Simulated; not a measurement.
# Se4Cd8N4, PBE: a self-consistent calculation at fixed positions

Program: an electronic-structure code (development build), plane waves with its own PAW datasets. The cell is a known structure type with other elements put in, then strained and with its atoms displaced. It was generated, and needn't be a real material.

## Input

Lengths are in Å, energies in eV and positions fractional. Keys for the starting density, mixing and convergence are left out.

```yaml
crystal:
  lattice:
    - [6.364731, -0.248218, -0.113417]
    - [-0.305186, 8.156092, -0.031125]
    - [-0.111083, -0.024794, 6.630436]
  atoms:
    - { symbol: Se, position: [0.442988, 0.345944, 0.383396] }
    - { symbol: Se, position: [0.609247, 0.623984, 0.856204] }
    - { symbol: Se, position: [0.080453, 0.864793, 0.899338] }
    - { symbol: Se, position: [0.933393, 0.101799, 0.389711] }
    - { symbol: Cd, position: [0.649535, 0.679256, 0.350798] }
    - { symbol: Cd, position: [0.367087, 0.32114, 0.839457] }
    - { symbol: Cd, position: [0.87037, 0.188953, 0.817368] }
    - { symbol: Cd, position: [0.096545, 0.822826, 0.371763] }
    - { symbol: Cd, position: [0.465772, 0.975292, 0.638571] }
    - { symbol: Cd, position: [0.518422, 0.999284, 0.134002] }
    - { symbol: Cd, position: [0.992917, 0.473295, 0.16974] }
    - { symbol: Cd, position: [0.953685, 0.522248, 0.657769] }
    - { symbol: "N", position: [0.40792, 0.885221, 0.366213] }
    - { symbol: "N", position: [0.547139, 0.12666, 0.847301] }
    - { symbol: "N", position: [0.073561, 0.337436, 0.875577] }
    - { symbol: "N", position: [0.892224, 0.624713, 0.429707] }
kpoints:
  mp_grid: { grid: [3, 3, 3], shift: [0.0, 0.5, 0.5] }
magnetization:
  spin_polarized: false
scf:
  occupations: { method: fermi_dirac }
  lower_state_search: "off"
hamiltonian:
  pseudopotentials: { kind: paw }
  xc: pbe
basis:
  ecutwfc: 420
```

## Result

- Free energy: -89435.8129 eV per cell, -5589.7383 eV per atom (its zero depends on the PAW datasets)
- Energy extrapolated to zero smearing: -89435.5843 eV per cell
- Valence electrons: 244
- k-points at the start of the run: 14
- Spin: not polarised

Electrons near each atom are the smooth valence density's integral over a sphere (radii in Å: Se 1.40, Cd 1.40, N 1.02). The spheres may overlap, only waves up to 11 Å⁻¹ are summed, and the values aren't ionic charges.

| Atom | Electrons |
|---|---|
| Se 1 | 14.74 |
| Se 2 | 14.80 |
| Se 3 | 14.73 |
| Se 4 | 14.84 |
| Cd 5 | 19.38 |
| Cd 6 | 19.14 |
| Cd 7 | 19.45 |
| Cd 8 | 19.10 |
| Cd 9 | 19.28 |
| Cd 10 | 18.97 |
| Cd 11 | 18.59 |
| Cd 12 | 19.28 |
| N 13 | 4.96 |
| N 14 | 4.97 |
| N 15 | 5.13 |
| N 16 | 5.41 |

Long-wave Fourier components of the smooth valence density, as its integral over the cell times exp(-iG·r), in electrons:

| h k l | d, Å | Re | Im |
|---|---|---|---|
| 0 1 0 | 8.138 | 3.22 | 1.41 |
| 0 0 1 | 6.627 | -9.57 | 6.48 |
| 1 0 0 | 6.348 | 4.72 | 10.8 |
| 1 -1 0 | 5.202 | -17.4 | -16.7 |
| 0 1 -1 | 5.163 | -28.0 | -15.3 |
| 0 1 1 | 5.115 | 25.4 | -22.5 |
| 1 1 0 | 4.829 | -29.8 | -8.37 |
| 1 0 -1 | 4.667 | -4.78 | -1.54 |
| 1 0 1 | 4.506 | -2.06 | -6.15 |
| 1 -1 -1 | 4.138 | -1.18 | 13.8 |
| 0 2 0 | 4.069 | 16.3 | 6.52 |
| 1 -1 1 | 4.048 | -6.65 | 9.56 |
| 1 1 -1 | 3.964 | -4.23 | 2.21 |
| 1 1 1 | 3.844 | -0.94 | 6.05 |

This state isn't known to be the ground state.
